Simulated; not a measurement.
# TiP, r2SCAN: a self-consistent calculation at fixed positions

Program: an electronic-structure code (development build), plane waves with its own PAW datasets. The cell is a known structure type with other elements put in, at an estimated volume. It was generated, and needn't be a real material.

## Input

Lengths are in Å, energies in eV and positions fractional. Keys for the starting density, mixing and convergence are left out.

```yaml
crystal:
  lattice:
    - [0.0, 2.77498817, 2.77498817]
    - [2.77498817, 0.0, 2.77498817]
    - [2.77498817, 2.77498817, 0.0]
  atoms:
    - { symbol: Ti, position: [0.0, 0.0, 0.0], spin: 1.0 }
    - { symbol: P, position: [0.25, 0.25, 0.25] }
kpoints:
  mp_grid: { grid: [6, 6, 6], shift: [0.0, 0.0, 0.0] }
magnetization:
  spin_polarized: true
scf:
  occupations: { method: fermi_dirac, width: 0.0215 }
hamiltonian:
  pseudopotentials: { kind: paw }
  xc: r2scan
basis:
  ecutwfc: 500
```

## Result

- Free energy: -3264.8339 eV per cell, -1632.4170 eV per atom (its zero depends on the PAW datasets)
- Energy extrapolated to zero smearing: -3264.8327 eV per cell
- Valence electrons: 17
- k-points at the start of the run: 16
- Spin: collinear
- Total spin moment of the cell: about 0.2 μB

Electrons near each atom are the smooth valence density's integral over a sphere (radii in Å: Ti 1.40, P 1.39). The spheres may overlap, only waves up to 11 Å⁻¹ are summed, and the values aren't ionic charges. The spin moments are the program's own, from other spheres that don't overlap.

| Atom | Electrons | Spin moment, μB |
|---|---|---|
| Ti 1 | 10.91 | 0.12 |
| P 2 | 4.84 | -0.01 |

Long-wave Fourier components of the smooth valence density, as its integral over the cell times exp(-iG·r), in electrons:

| h k l | d, Å | Re | Im |
|---|---|---|---|
| 1 1 1 | 3.204 | 7.57 | 2.10 |
| 0 1 0 | 3.204 | 7.57 | -2.10 |
| 1 0 0 | 3.204 | 7.57 | -2.10 |
| 0 0 1 | 3.204 | 7.57 | -2.10 |
| 0 1 1 | 2.775 | 5.25 | 0.00 |
| 1 0 1 | 2.775 | 5.25 | 0.00 |
| 1 1 0 | 2.775 | 5.25 | 0.00 |
| 1 1 2 | 1.962 | 5.00 | 0.00 |
| 1 2 1 | 1.962 | 5.00 | 0.00 |
| 1 -1 0 | 1.962 | 5.00 | 0.00 |
| 2 1 1 | 1.962 | 5.00 | 0.00 |
| 0 1 -1 | 1.962 | 5.00 | 0.00 |
| 1 0 -1 | 1.962 | 5.00 | 0.00 |
| 1 2 2 | 1.673 | 3.67 | 0.14 |

This state isn't known to be the ground state.
